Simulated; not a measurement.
# F8Cs4As2Li2, PBE: a self-consistent calculation at fixed positions

Program: an electronic-structure code (development build), plane waves with its own PAW datasets. The cell is a known structure type with other elements put in, then strained and with its atoms displaced. It was generated, and needn't be a real material.

## Input

Lengths are in Å, energies in eV and positions fractional. Keys for the starting density, mixing and convergence are left out.

```yaml
crystal:
  lattice:
    - [5.938426, -0.001902, -0.004209]
    - [2.971164, -6.089936, -0.001449]
    - [0.005785, 0.000878, -8.157612]
  atoms:
    - { symbol: F, position: [0.370261, 0.262634, 0.375085] }
    - { symbol: F, position: [0.635153, 0.730071, 0.871454] }
    - { symbol: Cs, position: [0.404775, 0.20153, 0.000259] }
    - { symbol: Cs, position: [0.60312, 0.79597, 0.508169] }
    - { symbol: F, position: [0.149073, 0.672339, 0.51413] }
    - { symbol: F, position: [0.838297, 0.333224, 0.010664] }
    - { symbol: As, position: [0.306335, 0.380258, 0.557937] }
    - { symbol: As, position: [0.691614, 0.599788, 0.060227] }
    - { symbol: Li, position: [0.789446, 0.413456, 0.766819] }
    - { symbol: Li, position: [0.205074, 0.589838, 0.260379] }
    - { symbol: F, position: [0.114102, 0.31912, 0.66009] }
    - { symbol: F, position: [0.902875, 0.681208, 0.159057] }
    - { symbol: F, position: [0.57698, 0.324898, 0.664368] }
    - { symbol: F, position: [0.432538, 0.671221, 0.164005] }
    - { symbol: Cs, position: [0.934587, 0.127018, 0.354044] }
    - { symbol: Cs, position: [0.062137, 0.867503, 0.84928] }
kpoints:
  mp_grid: { grid: [4, 3, 3], shift: [0.0, 0.5, 0.5] }
magnetization:
  spin_polarized: false
scf:
  occupations: { method: fermi_dirac }
  lower_state_search: "off"
hamiltonian:
  pseudopotentials: { kind: paw }
  xc: pbe
basis:
  ecutwfc: 420
```

## Result

- Free energy: -39262.7760 eV per cell, -2453.9235 eV per atom (its zero depends on the PAW datasets)
- Energy extrapolated to zero smearing: -39262.6300 eV per cell
- Valence electrons: 128
- k-points at the start of the run: 19
- Spin: not polarised

Electrons near each atom are the smooth valence density's integral over a sphere (radii in Å: F 0.96, Cs 1.40, As 1.40, Li 1.40). The spheres may overlap, only waves up to 11 Å⁻¹ are summed, and the values aren't ionic charges.

| Atom | Electrons |
|---|---|
| F 1 | 6.87 |
| F 2 | 6.82 |
| Cs 3 | 6.75 |
| Cs 4 | 6.75 |
| F 5 | 6.78 |
| F 6 | 6.86 |
| As 7 | 17.14 |
| As 8 | 16.99 |
| Li 9 | 3.51 |
| Li 10 | 3.58 |
| F 11 | 6.92 |
| F 12 | 6.80 |
| F 13 | 6.84 |
| F 14 | 6.90 |
| Cs 15 | 6.74 |
| Cs 16 | 6.74 |

Long-wave Fourier components of the smooth valence density, as its integral over the cell times exp(-iG·r), in electrons:

| h k l | d, Å | Re | Im |
|---|---|---|---|
| 0 0 1 | 8.158 | -0.20 | 0.60 |
| 0 1 0 | 6.089 | -31.1 | -0.94 |
| 1 1 0 | 5.339 | -9.24 | 0.49 |
| 1 0 0 | 5.336 | -9.40 | 0.61 |
| 0 1 -1 | 4.880 | -12.3 | 18.0 |
| 0 1 1 | 4.879 | 9.25 | 18.7 |
| 1 1 1 | 4.470 | -1.28 | -31.8 |
| 1 0 1 | 4.468 | 2.70 | 30.6 |
| 1 1 -1 | 4.465 | 4.99 | -30.2 |
| 1 0 -1 | 4.463 | -3.55 | 31.1 |
| 0 0 2 | 4.079 | 20.5 | -17.8 |
| 0 1 -2 | 3.389 | -9.13 | -24.9 |
| 0 1 2 | 3.388 | -8.97 | 22.6 |
| 1 2 0 | 3.352 | 18.8 | 2.65 |

This state isn't known to be the ground state.
